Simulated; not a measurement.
# Sc8, a composed functional: a self-consistent calculation at fixed positions

Program: an electronic-structure code (development build), plane waves with its own PAW datasets. The cell is strained, with displaced atoms. It was generated, and needn't be a real material.

## Input

Lengths are in Å, energies in eV and positions fractional. Keys for the starting density, mixing and convergence are left out.

```yaml
crystal:
  lattice:
    - [-4.301948, 2.227616, 2.09493]
    - [2.299639, -2.276754, 4.536326]
    - [4.485473, 4.694756, 0.127526]
  atoms:
    - { symbol: Sc, position: [0.032665, 0.00605, 0.035387] }
    - { symbol: Sc, position: [0.055721, 0.03545, 0.477089] }
    - { symbol: Sc, position: [0.040169, 0.498487, 0.728501] }
    - { symbol: Sc, position: [0.004578, 0.536332, 0.247296] }
    - { symbol: Sc, position: [0.456706, 0.767395, 0.155654] }
    - { symbol: Sc, position: [0.488409, 0.752362, 0.610626] }
    - { symbol: Sc, position: [0.474254, 0.249512, 0.371344] }
    - { symbol: Sc, position: [0.469693, 0.232073, 0.858188] }
kpoints:
  mp_grid: { grid: [4, 4, 3], shift: [0.5, 0.5, 0.5] }
magnetization:
  spin_polarized: false
scf:
  occupations: { method: fermi_dirac }
  lower_state_search: "off"
hamiltonian:
  pseudopotentials: { kind: paw }
  xc: { exchange: r2scan, correlation: pbesol }
basis:
  ecutwfc: 500
```

## Result

- Free energy: -17149.0549 eV per cell, -2143.6319 eV per atom (its zero depends on the PAW datasets)
- Energy extrapolated to zero smearing: -17148.8649 eV per cell
- Valence electrons: 88
- k-points at the start of the run: 24
- Spin: not polarised

Electrons near each atom are the smooth valence density's integral over a sphere (radii in Å: Sc 1.40). The spheres may overlap, only waves up to 11 Å⁻¹ are summed, and the values aren't ionic charges.

| Atom | Electrons |
|---|---|
| Sc 1 | 9.63 |
| Sc 2 | 9.70 |
| Sc 3 | 9.52 |
| Sc 4 | 9.62 |
| Sc 5 | 9.64 |
| Sc 6 | 9.57 |
| Sc 7 | 9.68 |
| Sc 8 | 9.54 |

Long-wave Fourier components of the smooth valence density, as its integral over the cell times exp(-iG·r), in electrons:

| h k l | d, Å | Re | Im |
|---|---|---|---|
| 0 0 1 | 6.282 | -3.87 | -4.88 |
| 0 1 0 | 5.470 | 2.24 | -0.40 |
| 1 0 0 | 5.017 | -0.38 | -13.5 |
| 1 0 -1 | 4.518 | 1.89 | 2.95 |
| 0 1 -1 | 4.216 | -1.49 | 3.38 |
| 1 -1 0 | 4.107 | -1.50 | -2.36 |
| 0 1 1 | 4.041 | 5.28 | -2.57 |
| 1 -1 -1 | 3.752 | 1.53 | -0.91 |
| 1 0 1 | 3.510 | 1.30 | -1.50 |
| 1 1 0 | 3.390 | -2.57 | -2.29 |
| 1 1 -1 | 3.265 | 3.44 | 6.28 |
| 1 -1 1 | 3.191 | -2.80 | -2.61 |
| 0 0 2 | 3.141 | -3.55 | -2.51 |
| 1 0 -2 | 3.030 | 2.02 | 2.53 |

This state isn't known to be the ground state.
